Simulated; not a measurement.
# Rb8F6Ge, a composed functional: a self-consistent calculation at fixed positions

Program: an electronic-structure code (development build), plane waves with its own PAW datasets. The system is an isolated atom, molecule or cluster in a periodic box.

## Input

Lengths are in Å, energies in eV and positions fractional. Keys for the starting density, mixing and convergence are left out.

```yaml
crystal:
  lattice:
    - [12.956555, 0.0, 0.0]
    - [0.0, 12.956555, 0.0]
    - [0.0, 0.0, 12.956555]
  atoms:
    - { symbol: Rb, position: [0.319914997, 0.319914997, 0.319914997] }
    - { symbol: F, position: [0.5, 0.5, 0.330720097] }
    - { symbol: Rb, position: [0.680085003, 0.680085003, 0.319914997] }
    - { symbol: F, position: [0.5, 0.330720097, 0.5] }
    - { symbol: Rb, position: [0.680085003, 0.319914997, 0.680085003] }
    - { symbol: F, position: [0.669279903, 0.5, 0.5] }
    - { symbol: Rb, position: [0.680085003, 0.319914997, 0.319914997] }
    - { symbol: F, position: [0.330720097, 0.5, 0.5] }
    - { symbol: Rb, position: [0.319914997, 0.680085003, 0.680085003] }
    - { symbol: F, position: [0.5, 0.669279903, 0.5] }
    - { symbol: Rb, position: [0.319914997, 0.680085003, 0.319914997] }
    - { symbol: F, position: [0.5, 0.5, 0.669279903] }
    - { symbol: Rb, position: [0.319914997, 0.319914997, 0.680085003] }
    - { symbol: Rb, position: [0.680085003, 0.680085003, 0.680085003] }
    - { symbol: Ge, position: [0.5, 0.5, 0.5] }
kpoints:
  mp_grid: { grid: [1, 1, 1], shift: [0.0, 0.0, 0.0] }
magnetization:
  spin_polarized: false
scf:
  occupations: { method: cold, width: 0.0525 }
  lower_state_search: "off"
hamiltonian:
  pseudopotentials: { kind: paw }
  xc: { exchange: { rpbe: 0.67, pbe: 0.33 }, correlation: vwn5 }
basis:
  ecutwfc: 420
```

## Result

- Free energy: -35774.3935 eV per cell, -2384.9596 eV per atom (its zero depends on the PAW datasets)
- Energy extrapolated to zero smearing: -35774.3759 eV per cell
- Valence electrons: 128
- k-points at the start of the run: 1
- Spin: not polarised

Electrons near each atom are the smooth valence density's integral over a sphere (radii in Å: Rb 1.40, F 0.96, Ge 1.40). The spheres may overlap, only waves up to 11 Å⁻¹ are summed, and the values aren't ionic charges.

| Atom | Electrons |
|---|---|
| Rb 1 | 7.41 |
| F 2 | 6.67 |
| Rb 3 | 7.41 |
| F 4 | 6.67 |
| Rb 5 | 7.41 |
| F 6 | 6.67 |
| Rb 7 | 7.41 |
| F 8 | 6.67 |
| Rb 9 | 7.41 |
| F 10 | 6.67 |
| Rb 11 | 7.41 |
| F 12 | 6.67 |
| Rb 13 | 7.41 |
| Rb 14 | 7.41 |
| Ge 15 | 12.60 |

Long-wave Fourier components of the smooth valence density, as its integral over the cell times exp(-iG·r), in electrons:

| h k l | d, Å | Re | Im |
|---|---|---|---|
| 0 0 1 | 12.957 | -77.3 | 0.00 |
| 0 1 0 | 12.957 | -77.3 | 0.00 |
| 1 0 0 | 12.957 | -77.3 | 0.00 |
| 0 1 1 | 9.162 | 52.4 | 0.00 |
| 0 1 -1 | 9.162 | 52.4 | 0.00 |
| 1 0 1 | 9.162 | 52.4 | 0.00 |
| 1 0 -1 | 9.162 | 52.4 | 0.00 |
| 1 1 0 | 9.162 | 52.4 | 0.00 |
| 1 -1 0 | 9.162 | 52.4 | 0.00 |
| 1 1 1 | 7.481 | -37.7 | 0.00 |
| 1 1 -1 | 7.481 | -37.7 | 0.00 |
| 1 -1 1 | 7.481 | -37.7 | 0.00 |
| 1 -1 -1 | 7.481 | -37.7 | 0.00 |
| 0 0 2 | 6.478 | -3.80 | 0.00 |

This state isn't known to be the ground state.
